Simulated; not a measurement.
# H2PtRb2, r2SCAN: a self-consistent calculation at fixed positions

Program: an electronic-structure code (development build), plane waves with its own PAW datasets. The cell is a known structure type with other elements put in, at an estimated volume. It was generated, and needn't be a real material.

## Input

Lengths are in Å, energies in eV and positions fractional. Keys for the starting density, mixing and convergence are left out.

```yaml
crystal:
  lattice:
    - [5.368422, 0.0, 0.0]
    - [-2.684211, 4.649193, 0.0]
    - [0.0, 0.0, 5.224132]
  atoms:
    - { symbol: H, position: [0.0, 0.0, 0.3794] }
    - { symbol: H, position: [0.0, 0.0, 0.6206] }
    - { symbol: Pt, position: [0.0, 0.0, 0.0] }
    - { symbol: Rb, position: [0.3333, 0.6667, 0.2758] }
    - { symbol: Rb, position: [0.6667, 0.3333, 0.7242] }
kpoints:
  mp_grid: { grid: [4, 4, 4], shift: [0.0, 0.0, 0.0] }
magnetization:
  spin_polarized: false
scf:
  occupations: { method: gaussian, width: 0.1127 }
  lower_state_search: "off"
hamiltonian:
  pseudopotentials: { kind: paw }
  xc: r2scan
basis:
  ecutwfc: 500
```

## Result

- Free energy: -19124.7594 eV per cell, -3824.9519 eV per atom (its zero depends on the PAW datasets)
- Energy extrapolated to zero smearing: -19124.7554 eV per cell
- Valence electrons: 38
- k-points at the start of the run: 24
- Spin: not polarised

Electrons near each atom are the smooth valence density's integral over a sphere (radii in Å: H 0.66, Pt 1.40, Rb 1.40). The spheres may overlap, only waves up to 11 Å⁻¹ are summed, and the values aren't ionic charges.

| Atom | Electrons |
|---|---|
| H 1 | 0.60 |
| H 2 | 0.60 |
| Pt 3 | 16.89 |
| Rb 4 | 7.46 |
| Rb 5 | 7.46 |

Long-wave Fourier components of the smooth valence density, as its integral over the cell times exp(-iG·r), in electrons:

| h k l | d, Å | Re | Im |
|---|---|---|---|
| 0 0 1 | 5.224 | 12.0 | 0.00 |
| 0 1 0 | 4.649 | 10.3 | 0.00 |
| 1 0 0 | 4.649 | 10.3 | 0.00 |
| 1 -1 0 | 4.649 | 10.3 | 0.00 |
| 0 1 1 | 3.473 | 20.5 | 0.00 |
| 0 1 -1 | 3.473 | 3.61 | 0.00 |
| 1 0 1 | 3.473 | 3.61 | 0.00 |
| 1 0 -1 | 3.473 | 20.5 | 0.00 |
| 1 -1 1 | 3.473 | 20.5 | 0.00 |
| 1 -1 -1 | 3.473 | 3.62 | 0.00 |
| 1 1 0 | 2.684 | 17.9 | 0.00 |
| 1 -2 0 | 2.684 | 17.9 | 0.00 |
| 2 -1 0 | 2.684 | 17.9 | 0.00 |
| 0 0 2 | 2.612 | 2.96 | 0.00 |

This state isn't known to be the ground state.
